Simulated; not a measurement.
# Fe2Cl2O2, r2SCAN with spin-orbit coupling: a self-consistent calculation at fixed positions

Program: an electronic-structure code (development build), plane waves with its own PAW datasets. The cell is a known structure type with other elements put in, then strained and with its atoms displaced. It was generated, and needn't be a real material.

## Input

Lengths are in Å, energies in eV and positions fractional. Keys for the starting density, mixing and convergence are left out.

```yaml
crystal:
  lattice:
    - [3.68091, 0.042027, -0.037183]
    - [0.036691, 3.167671, 0.015845]
    - [-0.077808, 0.03798, 7.567806]
  atoms:
    - { symbol: Fe, position: [0.034464, 0.45747, 0.119978], spin: 4, spin_axis: [0.99988, 0.01142, -0.0101] }
    - { symbol: Fe, position: [0.476576, 0.94482, 0.885912], spin: 4, spin_axis: [0.99988, 0.01142, -0.0101] }
    - { symbol: Cl, position: [0.98862, 0.968988, 0.32593] }
    - { symbol: Cl, position: [0.469298, 0.535901, 0.678896] }
    - { symbol: O, position: [0.01896, 0.966603, 0.912116] }
    - { symbol: O, position: [0.446511, 0.504049, 0.046877] }
kpoints:
  mp_grid: { grid: [5, 6, 3], shift: [0.0, 0.5, 0.5] }
magnetization:
  noncollinear: true
  spin_orbit: true
scf:
  occupations: { method: fermi_dirac }
hamiltonian:
  pseudopotentials: { kind: paw_fr }
  xc: r2scan
basis:
  ecutwfc: 500
```

## Result

- Free energy: -12273.3724 eV per cell, -2045.5621 eV per atom (its zero depends on the PAW datasets)
- Energy extrapolated to zero smearing: -12273.3405 eV per cell
- Valence electrons: 58
- k-points at the start of the run: 90
- Spin: spinor wavefunctions
- Total spin moment of the cell: about (0.2, 0.0, 0.0) μB

Electrons near each atom are the smooth valence density's integral over a sphere (radii in Å: Fe 1.40, Cl 1.28, O 0.95). The spheres may overlap, only waves up to 11 Å⁻¹ are summed, and the values aren't ionic charges. The spin moments are the program's own, under a smooth weight round each atom that overlaps its neighbours', so an atom can show some of a neighbour's spin and they needn't add up to the total.

| Atom | Electrons | Spin moment (x, y, z), μB |
|---|---|---|
| Fe 1 | 16.50 | 3.63, 0.04, -0.04 |
| Fe 2 | 16.88 | -3.45, -0.04, 0.04 |
| Cl 3 | 6.36 | 0.28, 0.00, 0.00 |
| Cl 4 | 6.41 | -0.33, 0.00, 0.00 |
| O 5 | 5.81 | -0.47, -0.01, 0.00 |
| O 6 | 5.95 | 0.36, 0.00, 0.00 |

Long-wave Fourier components of the smooth valence density, as its integral over the cell times exp(-iG·r), in electrons:

| h k l | d, Å | Re | Im |
|---|---|---|---|
| 0 0 1 | 7.566 | 26.8 | 1.04 |
| 0 0 2 | 3.783 | 3.34 | 1.76 |
| 1 0 0 | 3.680 | 0.24 | -7.27 |
| 1 0 -1 | 3.336 | -0.93 | 13.9 |
| 1 0 1 | 3.283 | -0.60 | -23.6 |
| 0 1 0 | 3.167 | -0.40 | 3.57 |
| 0 1 1 | 2.932 | -5.69 | 12.7 |
| 0 1 -1 | 2.911 | 4.41 | -10.7 |
| 1 0 -2 | 2.665 | -0.43 | 8.66 |
| 1 0 2 | 2.611 | -3.65 | -11.7 |
| 0 0 3 | 2.522 | -4.70 | 1.30 |
| 0 1 2 | 2.441 | -7.29 | 28.0 |
| 1 1 0 | 2.428 | -6.31 | -3.15 |
| 0 1 -2 | 2.416 | 5.75 | -27.6 |

This state isn't known to be the ground state.
